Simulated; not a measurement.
# N, a composed functional: a self-consistent calculation at fixed positions

Program: an electronic-structure code (development build), plane waves with its own PAW datasets. The cell is a known structure type with other elements put in, at an estimated volume. It was generated, and needn't be a real material.

## Input

Lengths are in Å, energies in eV and positions fractional. Keys for the starting density, mixing and convergence are left out.

```yaml
crystal:
  lattice:
    - [-1.616552, 1.616552, 1.616552]
    - [1.616552, -1.616552, 1.616552]
    - [1.616552, 1.616552, -1.616552]
  atoms:
    - { symbol: "N", position: [0.0, 0.0, 0.0] }
kpoints:
  mp_grid: { grid: [8, 8, 8], shift: [0.5, 0.5, 0.5] }
magnetization:
  spin_polarized: false
scf:
  occupations: { method: fermi_dirac }
  lower_state_search: "off"
hamiltonian:
  pseudopotentials: { kind: paw }
  xc: { exchange: b88, correlation: lda }
basis:
  ecutwfc: 420
```

## Result

- Free energy: -385.7471 eV per cell, -385.7471 eV per atom (its zero depends on the PAW datasets)
- Energy extrapolated to zero smearing: -385.7187 eV per cell
- Valence electrons: 5
- k-points at the start of the run: 26
- Spin: not polarised

Electrons near each atom are the smooth valence density's integral over a sphere (radii in Å: N 1.02). The spheres may overlap, only waves up to 11 Å⁻¹ are summed, and the values aren't ionic charges.

| Atom | Electrons |
|---|---|
| N 1 | 3.96 |

Long-wave Fourier components of the smooth valence density, as its integral over the cell times exp(-iG·r), in electrons:

| h k l | d, Å | Re | Im |
|---|---|---|---|
| 1 0 0 | 2.286 | 2.28 | 0.00 |
| 0 0 1 | 2.286 | 2.28 | 0.00 |
| 0 1 0 | 2.286 | 2.28 | 0.00 |
| 0 1 -1 | 2.286 | 2.28 | 0.00 |
| 1 0 -1 | 2.286 | 2.28 | 0.00 |
| 1 -1 0 | 2.286 | 2.28 | 0.00 |
| 1 1 -1 | 1.617 | 1.20 | 0.00 |
| 1 -1 1 | 1.617 | 1.20 | 0.00 |
| 1 -1 -1 | 1.617 | 1.20 | 0.00 |
| 0 1 1 | 1.320 | 0.69 | 0.00 |
| 0 1 -2 | 1.320 | 0.69 | 0.00 |
| 1 0 1 | 1.320 | 0.69 | 0.00 |
| 1 1 0 | 1.320 | 0.69 | 0.00 |
| 2 0 -1 | 1.320 | 0.69 | 0.00 |

This state isn't known to be the ground state.
